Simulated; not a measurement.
# Se12Zr4, PBE: a self-consistent calculation at fixed positions

Program: an electronic-structure code (development build), plane waves with its own PAW datasets. The cell is a slab in vacuum. It was generated, and needn't be a real material.

## Input

Lengths are in Å, energies in eV and positions fractional. Keys for the starting density, mixing and convergence are left out.

```yaml
crystal:
  lattice:
    - [9.687265, 0.0, 0.0]
    - [-0.778313, 5.570082, 0.0]
    - [0.0, 0.0, 18.733472]
  atoms:
    - { symbol: Se, position: [0.174591, 0.881015, 0.050469] }
    - { symbol: Se, position: [0.165555, 0.880115, 0.262276] }
    - { symbol: Se, position: [0.826044, 0.127943, 0.156262] }
    - { symbol: Se, position: [0.840606, 0.119713, 0.35651] }
    - { symbol: Se, position: [0.173385, 0.443329, 0.049409] }
    - { symbol: Se, position: [0.18481, 0.457682, 0.260355] }
    - { symbol: Se, position: [0.819108, 0.535369, 0.154126] }
    - { symbol: Se, position: [0.828917, 0.549326, 0.357997] }
    - { symbol: Zr, position: [0.349104, 0.732061, 0.155263] }
    - { symbol: Zr, position: [0.340792, 0.720252, 0.361188] }
    - { symbol: Zr, position: [0.665442, 0.28288, 0.050194] }
    - { symbol: Zr, position: [0.657774, 0.293893, 0.256096] }
    - { symbol: Se, position: [0.553528, 0.777412, 0.052022] }
    - { symbol: Se, position: [0.552272, 0.764195, 0.25636] }
    - { symbol: Se, position: [0.438531, 0.238822, 0.154639] }
    - { symbol: Se, position: [0.453148, 0.256739, 0.357524] }
kpoints:
  mp_grid: { grid: [2, 3, 1], shift: [0.5, 0.0, 0.0] }
magnetization:
  spin_polarized: false
scf:
  occupations: { method: fermi_dirac }
  lower_state_search: "off"
hamiltonian:
  pseudopotentials: { kind: paw }
  xc: pbe
basis:
  ecutwfc: 420
```

## Result

- Free energy: -82373.0297 eV per cell, -5148.3144 eV per atom (its zero depends on the PAW datasets)
- Energy extrapolated to zero smearing: -82372.8704 eV per cell
- Valence electrons: 240
- k-points at the start of the run: 3
- Spin: not polarised

Electrons near each atom are the smooth valence density's integral over a sphere (radii in Å: Se 1.40, Zr 1.40). The spheres may overlap, only waves up to 11 Å⁻¹ are summed, and the values aren't ionic charges.

| Atom | Electrons |
|---|---|
| Se 1 | 14.86 |
| Se 2 | 14.94 |
| Se 3 | 15.06 |
| Se 4 | 14.86 |
| Se 5 | 14.82 |
| Se 6 | 14.96 |
| Se 7 | 15.07 |
| Se 8 | 14.88 |
| Zr 9 | 9.83 |
| Zr 10 | 9.79 |
| Zr 11 | 9.78 |
| Zr 12 | 9.88 |
| Se 13 | 14.95 |
| Se 14 | 15.02 |
| Se 15 | 14.98 |
| Se 16 | 14.94 |

Long-wave Fourier components of the smooth valence density, as its integral over the cell times exp(-iG·r), in electrons:

| h k l | d, Å | Re | Im |
|---|---|---|---|
| 0 0 1 | 18.733 | 49.0 | -173 |
| 1 0 0 | 9.594 | -24.7 | -0.34 |
| 0 0 2 | 9.367 | -43.7 | -24.6 |
| 1 0 1 | 8.539 | -2.52 | 6.21 |
| 1 0 -1 | 8.539 | -10.3 | -29.9 |
| 1 0 2 | 6.702 | 0.12 | 0.09 |
| 1 0 -2 | 6.702 | 10.3 | -11.0 |
| 0 0 3 | 6.245 | 35.5 | -26.5 |
| 0 1 0 | 5.570 | -16.3 | -1.69 |
| 0 1 1 | 5.339 | -5.05 | 20.9 |
| 0 1 -1 | 5.339 | 3.18 | -4.00 |
| 1 0 3 | 5.234 | 10.5 | -10.1 |
| 1 0 -3 | 5.234 | -9.82 | -14.4 |
| 1 -1 0 | 5.136 | -33.8 | 0.45 |

This state isn't known to be the ground state.
